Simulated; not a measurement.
# Bi4Cu4, LDA: a self-consistent calculation at fixed positions

Program: an electronic-structure code (development build), plane waves with its own PAW datasets. The cell matches entry 4002817 of the Crystallography Open Database, at 1.027 times its volume per atom.

## Input

Lengths are in Å, energies in eV and positions fractional. Keys for the starting density, mixing and convergence are left out.

```yaml
crystal:
  lattice:
    - [5.23584356, 0.0, 0.0]
    - [0.0, 4.26899343, 0.0]
    - [0.0, 0.0, 7.93758525]
  atoms:
    - { symbol: Bi, position: [0.25, 0.5, 0.18132] }
    - { symbol: Bi, position: [0.75, 0.5, 0.81868] }
    - { symbol: Cu, position: [0.25, 0.0, 0.41838], spin: 1, spin_axis: [-0.62557, -0.51595, 0.58519] }
    - { symbol: Cu, position: [0.75, 0.0, 0.58162], spin: 1, spin_axis: [0.40785, 0.88221, 0.23528] }
    - { symbol: Bi, position: [0.25, 0.0, 0.75927] }
    - { symbol: Bi, position: [0.75, 0.0, 0.24073] }
    - { symbol: Cu, position: [0.0, 0.5, 0.5], spin: 1, spin_axis: [-0.30697, -0.94883, -0.07404] }
    - { symbol: Cu, position: [0.5, 0.5, 0.5], spin: 1, spin_axis: [-0.69525, 0.47628, -0.53832] }
kpoints:
  mp_grid: { grid: [4, 4, 3], shift: [0.0, 0.5, 0.0] }
magnetization:
  noncollinear: true
  spin_orbit: false
scf:
  occupations: { method: methfessel_paxton, width: 0.0257 }
hamiltonian:
  pseudopotentials: { kind: paw }
  xc: lda
basis:
  ecutwfc: 420
```

## Result

- Free energy: -74565.4877 eV per cell, -9320.6860 eV per atom (its zero depends on the PAW datasets)
- Energy extrapolated to zero smearing: -74565.4876 eV per cell
- Valence electrons: 136
- k-points at the start of the run: 24
- Spin: spinor wavefunctions, with every site's spin moment under 0.01 μB

Electrons near each atom are the smooth valence density's integral over a sphere (radii in Å: Bi 1.40, Cu 1.40). The spheres may overlap, only waves up to 11 Å⁻¹ are summed, and the values aren't ionic charges.

| Atom | Electrons |
|---|---|
| Bi 1 | 12.78 |
| Bi 2 | 12.78 |
| Cu 3 | 18.61 |
| Cu 4 | 18.61 |
| Bi 5 | 12.77 |
| Bi 6 | 12.77 |
| Cu 7 | 18.58 |
| Cu 8 | 18.58 |

Long-wave Fourier components of the smooth valence density, as its integral over the cell times exp(-iG·r), in electrons:

| h k l | d, Å | Re | Im |
|---|---|---|---|
| 0 0 1 | 7.938 | -55.3 | 0.00 |
| 1 0 1 | 4.371 | -14.4 | 0.00 |
| 1 0 -1 | 4.371 | 14.4 | 0.00 |
| 0 1 0 | 4.269 | -0.03 | 0.00 |
| 0 0 2 | 3.969 | 16.0 | 0.00 |
| 0 1 1 | 3.760 | -2.89 | 0.00 |
| 0 1 -1 | 3.760 | -2.89 | 0.00 |
| 1 0 2 | 3.163 | 14.8 | 0.00 |
| 1 0 -2 | 3.163 | -14.8 | 0.00 |
| 1 1 1 | 3.054 | 16.2 | 0.00 |
| 1 1 -1 | 3.054 | -16.2 | 0.00 |
| 1 -1 1 | 3.054 | 16.2 | 0.00 |
| 1 -1 -1 | 3.054 | -16.2 | 0.00 |
| 0 1 2 | 2.907 | -19.0 | 0.00 |

This state isn't known to be the ground state.
